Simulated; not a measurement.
# W2O8Cd2Ba2Al2Ge2H2, PBE: a self-consistent calculation at fixed positions

Program: an electronic-structure code (development build), plane waves with its own PAW datasets. The cell is a stack of two films. It was generated, and needn't be a real material.

## Input

Lengths are in Å, energies in eV and positions fractional. Keys for the starting density, mixing and convergence are left out.

```yaml
crystal:
  lattice:
    - [7.525972, 0.003234, 0.01639]
    - [-0.002428, -5.689762, -0.030762]
    - [0.018329, 0.045818, 8.411403]
  atoms:
    - { symbol: W, position: [0.302143, 0.908637, 0.110742] }
    - { symbol: W, position: [0.044529, 0.540709, 0.329386] }
    - { symbol: O, position: [0.301842, 0.633874, 0.286006] }
    - { symbol: O, position: [0.789119, 0.633677, 0.372169] }
    - { symbol: O, position: [0.047936, 0.831261, 0.157129] }
    - { symbol: O, position: [0.545861, 0.828411, 0.0646] }
    - { symbol: O, position: [0.348762, 0.112927, 0.271741] }
    - { symbol: O, position: [0.737165, 0.116854, 0.385134] }
    - { symbol: O, position: [0.994349, 0.35887, 0.154386] }
    - { symbol: O, position: [0.605391, 0.356005, 0.057478] }
    - { symbol: Cd, position: [0.794297, 0.032164, 0.114181] }
    - { symbol: Cd, position: [0.543267, 0.434588, 0.336282] }
    - { symbol: Ba, position: [0.899388, 0.284291, 0.607165] }
    - { symbol: Ba, position: [0.388439, 0.275246, 0.857089] }
    - { symbol: Al, position: [0.554198, 0.82122, 0.601794] }
    - { symbol: Al, position: [0.06025, 0.829482, 0.864509] }
    - { symbol: Ge, position: [0.217975, 0.728368, 0.609692] }
    - { symbol: Ge, position: [0.714933, 0.735003, 0.852395] }
    - { symbol: H, position: [0.548583, 0.149118, 0.607255] }
    - { symbol: H, position: [0.046895, 0.158966, 0.86124] }
kpoints:
  mp_grid: { grid: [3, 3, 2], shift: [0.0, 0.5, 0.5] }
magnetization:
  spin_polarized: false
scf:
  occupations: { method: fermi_dirac }
  lower_state_search: "off"
hamiltonian:
  pseudopotentials: { kind: paw }
  xc: pbe
basis:
  ecutwfc: 420
```

## Result

- Free energy: -63406.7235 eV per cell, -3170.3362 eV per atom (its zero depends on the PAW datasets)
- Energy extrapolated to zero smearing: -63406.5698 eV per cell
- Valence electrons: 172
- k-points at the start of the run: 9
- Spin: not polarised

Electrons near each atom are the smooth valence density's integral over a sphere (radii in Å: W 1.40, O 0.95, Cd 1.40, Ba 1.40, Al 1.40, Ge 1.40, H 0.66). The spheres may overlap, only waves up to 11 Å⁻¹ are summed, and the values aren't ionic charges.

| Atom | Electrons |
|---|---|
| W 1 | 12.91 |
| W 2 | 12.62 |
| O 3 | 5.65 |
| O 4 | 5.56 |
| O 5 | 5.65 |
| O 6 | 5.63 |
| O 7 | 5.63 |
| O 8 | 5.49 |
| O 9 | 5.62 |
| O 10 | 5.48 |
| Cd 11 | 18.63 |
| Cd 12 | 18.65 |
| Ba 13 | 7.46 |
| Ba 14 | 7.46 |
| Al 15 | 1.90 |
| Al 16 | 2.07 |
| Ge 17 | 12.86 |
| Ge 18 | 12.77 |
| H 19 | 0.63 |
| H 20 | 0.64 |

Long-wave Fourier components of the smooth valence density, as its integral over the cell times exp(-iG·r), in electrons:

| h k l | d, Å | Re | Im |
|---|---|---|---|
| 0 0 1 | 8.411 | 10.8 | -45.7 |
| 1 0 0 | 7.526 | -7.89 | 12.2 |
| 0 1 0 | 5.689 | -3.67 | 12.7 |
| 1 0 1 | 5.621 | -2.28 | 12.8 |
| 1 0 -1 | 5.596 | -9.45 | 8.29 |
| 0 1 -1 | 4.737 | 40.4 | -1.12 |
| 0 1 1 | 4.689 | 21.3 | 6.61 |
| 1 -1 0 | 4.540 | -10.7 | -2.17 |
| 1 1 0 | 4.537 | 17.6 | 11.6 |
| 0 0 2 | 4.205 | -15.1 | -6.04 |
| 1 -1 1 | 4.014 | 10.5 | 15.8 |
| 1 1 -1 | 4.003 | -20.7 | 11.5 |
| 1 1 1 | 3.983 | -1.42 | -16.9 |
| 1 -1 -1 | 3.977 | 18.4 | -1.71 |

This state isn't known to be the ground state.
